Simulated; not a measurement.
# Li2Cu4O8, PBE +U: a self-consistent calculation at fixed positions

Program: an electronic-structure code (development build), plane waves with its own PAW datasets. The cell is a known structure type with other elements put in, at an estimated volume. It was generated, and needn't be a real material.

## Input

Lengths are in Å, energies in eV and positions fractional. Keys for the starting density, mixing and convergence are left out.

```yaml
crystal:
  lattice:
    - [0.0, 4.13715548, 4.13715548]
    - [4.13715548, 0.0, 4.13715548]
    - [4.13715548, 4.13715548, 0.0]
  atoms:
    - { symbol: Li, position: [0.0, 0.0, 0.0] }
    - { symbol: Li, position: [0.25, 0.25, 0.25] }
    - { symbol: Cu, position: [0.625, 0.625, 0.625], spin: 1.0 }
    - { symbol: Cu, position: [0.125, 0.625, 0.625], spin: -1.0 }
    - { symbol: Cu, position: [0.625, 0.625, 0.125], spin: 1.0 }
    - { symbol: Cu, position: [0.625, 0.125, 0.625], spin: -1.0 }
    - { symbol: O, position: [0.39, 0.39, 0.39] }
    - { symbol: O, position: [0.42, 0.86, 0.86] }
    - { symbol: O, position: [0.39, 0.39, 0.83] }
    - { symbol: O, position: [0.86, 0.42, 0.86] }
    - { symbol: O, position: [0.83, 0.39, 0.39] }
    - { symbol: O, position: [0.86, 0.86, 0.86] }
    - { symbol: O, position: [0.39, 0.83, 0.39] }
    - { symbol: O, position: [0.86, 0.86, 0.42] }
kpoints:
  mp_grid: { grid: [4, 4, 4], shift: [0.0, 0.0, 0.0] }
magnetization:
  spin_polarized: true
scf:
  occupations: { method: fermi_dirac }
hamiltonian:
  pseudopotentials: { kind: paw }
  xc: pbe
  hubbard:
    projectors: all-electron-ortho-atomic
    sites: [{ species: Cu, l: d, u_eff: 2.93 }]
basis:
  ecutwfc: 420
```

## Result

- Free energy: -31435.6198 eV per cell, -2245.4014 eV per atom (its zero depends on the PAW datasets)
- Energy extrapolated to zero smearing: -31435.5189 eV per cell
- Valence electrons: 130
- k-points at the start of the run: 18
- Spin: collinear
- Total spin moment of the cell: about -5.9 μB

Electrons near each atom are the smooth valence density's integral over a sphere (radii in Å: Li 1.40, Cu 1.40, O 0.95). The spheres may overlap, only waves up to 11 Å⁻¹ are summed, and the values aren't ionic charges. The spin moments are the program's own, from other spheres that don't overlap.

| Atom | Electrons | Spin moment, μB |
|---|---|---|
| Li 1 | 3.29 | -0.01 |
| Li 2 | 3.29 | -0.01 |
| Cu 3 | 19.56 | -0.69 |
| Cu 4 | 19.56 | -0.69 |
| Cu 5 | 19.56 | -0.69 |
| Cu 6 | 19.56 | -0.69 |
| O 7 | 5.59 | -0.35 |
| O 8 | 5.59 | -0.35 |
| O 9 | 5.59 | -0.35 |
| O 10 | 5.59 | -0.35 |
| O 11 | 5.59 | -0.35 |
| O 12 | 5.59 | -0.35 |
| O 13 | 5.59 | -0.35 |
| O 14 | 5.59 | -0.35 |

Long-wave Fourier components of the smooth valence density, as its integral over the cell times exp(-iG·r), in electrons:

| h k l | d, Å | Re | Im |
|---|---|---|---|
| 0 0 1 | 4.777 | -25.5 | 25.5 |
| 0 1 0 | 4.777 | -25.5 | 25.5 |
| 1 0 0 | 4.777 | -25.5 | 25.5 |
| 1 1 1 | 4.777 | -25.5 | -25.5 |
| 0 1 -1 | 2.925 | 4.94 | 0.00 |
| 1 0 -1 | 2.925 | 4.94 | 0.00 |
| 1 1 2 | 2.925 | 4.94 | 0.00 |
| 1 2 1 | 2.925 | 4.94 | 0.00 |
| 1 -1 0 | 2.925 | 4.94 | 0.00 |
| 2 1 1 | 2.925 | 4.94 | 0.00 |
| 0 1 2 | 2.495 | 19.2 | 19.2 |
| 0 2 1 | 2.495 | 19.2 | 19.2 |
| 1 0 2 | 2.495 | 19.2 | 19.2 |
| 1 1 -1 | 2.495 | 19.2 | -19.2 |

This state isn't known to be the ground state.
